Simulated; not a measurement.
# O12Ge4Ti4, PBE +U: a self-consistent calculation at fixed positions

Program: an electronic-structure code (development build), plane waves with its own PAW datasets. The cell is a known structure type with other elements put in, at an estimated volume. It was generated, and needn't be a real material.

## Input

Lengths are in Å, energies in eV and positions fractional. Keys for the starting density, mixing and convergence are left out.

```yaml
crystal:
  lattice:
    - [4.81682592, 8.48600289, 0.0]
    - [0.0, 8.48600289, 2.95354379]
    - [4.81682592, 0.0, 2.95354379]
  atoms:
    - { symbol: O, position: [0.4333, 0.6497, 0.8503] }
    - { symbol: O, position: [0.9333, 0.1497, 0.3503] }
    - { symbol: O, position: [0.0667, 0.8503, 0.6497] }
    - { symbol: O, position: [0.5667, 0.3503, 0.1497] }
    - { symbol: O, position: [0.1003, 0.3167, 0.1833] }
    - { symbol: O, position: [0.6003, 0.8167, 0.6833] }
    - { symbol: O, position: [0.3997, 0.1833, 0.3167] }
    - { symbol: O, position: [0.8997, 0.6833, 0.8167] }
    - { symbol: Ge, position: [0.4122, 0.8378, 0.6622] }
    - { symbol: Ge, position: [0.9122, 0.3378, 0.1622] }
    - { symbol: Ge, position: [0.0878, 0.6622, 0.8378] }
    - { symbol: Ge, position: [0.5878, 0.1622, 0.3378] }
    - { symbol: O, position: [0.057, 0.193, 0.807] }
    - { symbol: O, position: [0.557, 0.693, 0.307] }
    - { symbol: O, position: [0.443, 0.307, 0.693] }
    - { symbol: O, position: [0.943, 0.807, 0.193] }
    - { symbol: Ti, position: [0.25, 0.75, 0.25] }
    - { symbol: Ti, position: [0.75, 0.25, 0.75] }
    - { symbol: Ti, position: [0.0, 0.5, 0.5] }
    - { symbol: Ti, position: [0.5, 0.0, 0.0] }
kpoints:
  mp_grid: { grid: [4, 4, 4], shift: [0.5, 0.5, 0.0] }
magnetization:
  spin_polarized: true
scf:
  occupations: { method: fermi_dirac }
hamiltonian:
  pseudopotentials: { kind: paw }
  xc: pbe
  hubbard:
    projectors: all-electron-ortho-atomic
    sites: [{ species: Ti, l: d, u: 3.31, j: 0.4 }]
basis:
  ecutwfc: 420
```

## Result

- Free energy: -33984.0113 eV per cell, -1699.2006 eV per atom (its zero depends on the PAW datasets)
- Energy extrapolated to zero smearing: -33983.9359 eV per cell
- Valence electrons: 176
- k-points at the start of the run: 32 (the crystal's symmetry wasn't imposed)
- Spin: collinear
- Total spin moment of the cell: about 0.0 μB

Electrons near each atom are the smooth valence density's integral over a sphere (radii in Å: O 0.95, Ge 1.40, Ti 1.40). The spheres may overlap, only waves up to 11 Å⁻¹ are summed, and the values aren't ionic charges. The spin moments are the program's own, from other spheres that don't overlap.

| Atom | Electrons | Spin moment, μB |
|---|---|---|
| O 1 | 5.90 | 0.00 |
| O 2 | 5.90 | 0.00 |
| O 3 | 5.90 | 0.00 |
| O 4 | 5.90 | 0.00 |
| O 5 | 5.90 | 0.00 |
| O 6 | 5.90 | 0.00 |
| O 7 | 5.90 | 0.00 |
| O 8 | 5.90 | 0.00 |
| Ge 9 | 14.93 | 0.00 |
| Ge 10 | 14.93 | 0.00 |
| Ge 11 | 14.93 | 0.00 |
| Ge 12 | 14.93 | 0.00 |
| O 13 | 5.78 | 0.00 |
| O 14 | 5.78 | 0.00 |
| O 15 | 5.78 | 0.01 |
| O 16 | 5.78 | -0.01 |
| Ti 17 | 11.70 | -1.02 |
| Ti 18 | 11.70 | 1.02 |
| Ti 19 | 11.70 | -1.02 |
| Ti 20 | 11.70 | 1.02 |

Long-wave Fourier components of the smooth valence density, as its integral over the cell times exp(-iG·r), in electrons:

| h k l | d, Å | Re | Im |
|---|---|---|---|
| 1 0 1 | 4.817 | 8.38 | 0.00 |
| 2 2 0 | 4.243 | -7.81 | 0.00 |
| 0 1 -1 | 4.189 | 24.7 | 0.00 |
| 2 1 1 | 4.189 | -24.7 | 0.00 |
| 1 2 -1 | 3.184 | -81.4 | 0.00 |
| 3 2 1 | 3.184 | -81.4 | 0.00 |
| 0 1 1 | 2.954 | -26.5 | 0.00 |
| 1 1 2 | 2.518 | -39.1 | 0.00 |
| 1 -1 0 | 2.518 | -39.1 | 0.00 |
| 2 3 -1 | 2.439 | 26.8 | 0.00 |
| 4 3 1 | 2.439 | -26.8 | 0.00 |
| 2 1 -1 | 2.424 | 27.6 | 0.00 |
| 2 3 1 | 2.424 | 27.6 | 0.00 |
| 0 0 2 | 2.414 | -41.6 | 0.00 |

This state isn't known to be the ground state.
